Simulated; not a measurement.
# Cl6Cs2PrTb, r2SCAN: a self-consistent calculation at fixed positions

Program: an electronic-structure code (development build), plane waves with its own PAW datasets. The cell is a known structure type with other elements put in, at an estimated volume. It was generated, and needn't be a real material.

## Input

Lengths are in Å, energies in eV and positions fractional. Keys for the starting density, mixing and convergence are left out.

```yaml
crystal:
  lattice:
    - [0.0, 5.478086, 5.478086]
    - [5.478086, 0.0, 5.478086]
    - [5.478086, 5.478086, 0.0]
  atoms:
    - { symbol: Cl, position: [0.75, 0.25, 0.25] }
    - { symbol: Cl, position: [0.25, 0.75, 0.25] }
    - { symbol: Cl, position: [0.25, 0.75, 0.75] }
    - { symbol: Cl, position: [0.75, 0.25, 0.75] }
    - { symbol: Cl, position: [0.25, 0.25, 0.75] }
    - { symbol: Cl, position: [0.75, 0.75, 0.25] }
    - { symbol: Cs, position: [0.25, 0.25, 0.25] }
    - { symbol: Cs, position: [0.75, 0.75, 0.75] }
    - { symbol: Pr, position: [0.5, 0.5, 0.5] }
    - { symbol: Tb, position: [0.0, 0.0, 0.0] }
kpoints:
  mp_grid: { grid: [3, 3, 3], shift: [0.0, 0.0, 0.0] }
magnetization:
  spin_polarized: false
scf:
  occupations: { method: fermi_dirac }
hamiltonian:
  pseudopotentials: { kind: paw }
  xc: r2scan
basis:
  ecutwfc: 500
```

## Result

- Free energy: -34795.2128 eV per cell, -3479.5213 eV per atom (its zero depends on the PAW datasets)
- Energy extrapolated to zero smearing: -34794.8624 eV per cell
- Valence electrons: 92
- k-points at the start of the run: 14 (the crystal's symmetry wasn't imposed)
- Spin: not polarised

Electrons near each atom are the smooth valence density's integral over a sphere (radii in Å: Cl 1.28, Cs 1.40, Pr 1.40, Tb 1.40). The spheres may overlap, only waves up to 11 Å⁻¹ are summed, and the values aren't ionic charges.

| Atom | Electrons |
|---|---|
| Cl 1 | 6.28 |
| Cl 2 | 6.28 |
| Cl 3 | 6.28 |
| Cl 4 | 6.28 |
| Cl 5 | 6.28 |
| Cl 6 | 6.28 |
| Cs 7 | 6.67 |
| Cs 8 | 6.67 |
| Pr 9 | 10.55 |
| Tb 10 | 16.92 |

Long-wave Fourier components of the smooth valence density, as its integral over the cell times exp(-iG·r), in electrons:

| h k l | d, Å | Re | Im |
|---|---|---|---|
| 0 0 1 | 6.325 | 6.14 | 0.00 |
| 0 1 0 | 6.325 | 6.14 | 0.00 |
| 1 0 0 | 6.325 | 6.14 | 0.00 |
| 1 1 1 | 6.325 | 6.12 | 0.00 |
| 0 1 1 | 5.478 | 24.8 | 0.00 |
| 1 0 1 | 5.478 | 24.8 | 0.00 |
| 1 1 0 | 5.478 | 24.8 | 0.00 |
| 0 1 -1 | 3.874 | 20.8 | 0.00 |
| 1 0 -1 | 3.874 | 20.8 | 0.00 |
| 1 1 2 | 3.874 | 20.8 | 0.00 |
| 1 2 1 | 3.874 | 20.8 | 0.00 |
| 1 -1 0 | 3.874 | 20.8 | 0.00 |
| 2 1 1 | 3.874 | 20.8 | 0.00 |
| 0 1 2 | 3.303 | 6.09 | 0.00 |

This state isn't known to be the ground state.
